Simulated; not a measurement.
# Cl2Ba2H2, PBE: a self-consistent calculation at fixed positions

Program: an electronic-structure code (development build), plane waves with its own PAW datasets. The cell matches entry 1534955 of the Crystallography Open Database, at 1.019 times its volume per atom.

## Input

Lengths are in Å, energies in eV and positions fractional. Keys for the starting density, mixing and convergence are left out.

```yaml
crystal:
  lattice:
    - [4.422143, 0.0, 0.0]
    - [0.0, 4.422143, 0.0]
    - [0.0, 0.0, 7.284358]
  atoms:
    - { symbol: Cl, position: [0.25, 0.25, 0.6526] }
    - { symbol: Cl, position: [0.75, 0.75, 0.3474] }
    - { symbol: Ba, position: [0.25, 0.25, 0.2091] }
    - { symbol: Ba, position: [0.75, 0.75, 0.7909] }
    - { symbol: H, position: [0.75, 0.25, 0.0] }
    - { symbol: H, position: [0.25, 0.75, 0.0] }
kpoints:
  mp_grid: { grid: [4, 4, 3], shift: [0.5, 0.5, 0.5] }
magnetization:
  spin_polarized: false
scf:
  occupations: { method: fermi_dirac }
  lower_state_search: "off"
hamiltonian:
  pseudopotentials: { kind: paw }
  xc: pbe
basis:
  ecutwfc: 420
```

## Result

- Free energy: -14099.4373 eV per cell, -2349.9062 eV per atom (its zero depends on the PAW datasets)
- Energy extrapolated to zero smearing: -14099.4373 eV per cell
- Valence electrons: 36
- k-points at the start of the run: 6
- Spin: not polarised

Electrons near each atom are the smooth valence density's integral over a sphere (radii in Å: Cl 1.28, Ba 1.40, H 0.66). The spheres may overlap, only waves up to 11 Å⁻¹ are summed, and the values aren't ionic charges.

| Atom | Electrons |
|---|---|
| Cl 1 | 6.23 |
| Cl 2 | 6.23 |
| Ba 3 | 7.33 |
| Ba 4 | 7.33 |
| H 5 | 0.64 |
| H 6 | 0.64 |

Long-wave Fourier components of the smooth valence density, as its integral over the cell times exp(-iG·r), in electrons:

| h k l | d, Å | Re | Im |
|---|---|---|---|
| 0 0 1 | 7.284 | -1.07 | 0.00 |
| 0 1 1 | 3.780 | -1.82 | 0.00 |
| 0 1 -1 | 3.780 | 1.82 | 0.00 |
| 1 0 1 | 3.780 | -1.82 | 0.00 |
| 1 0 -1 | 3.780 | 1.82 | 0.00 |
| 0 0 2 | 3.642 | -9.19 | 0.00 |
| 1 1 0 | 3.127 | -13.2 | 0.00 |
| 1 -1 0 | 3.127 | 13.2 | 0.00 |
| 1 1 1 | 2.873 | 3.86 | 0.00 |
| 1 1 -1 | 2.873 | 3.86 | 0.00 |
| 1 -1 1 | 2.873 | -3.86 | 0.00 |
| 1 -1 -1 | 2.873 | -3.86 | 0.00 |
| 0 1 2 | 2.811 | -8.99 | 0.00 |
| 0 1 -2 | 2.811 | 8.99 | 0.00 |

This state isn't known to be the ground state.
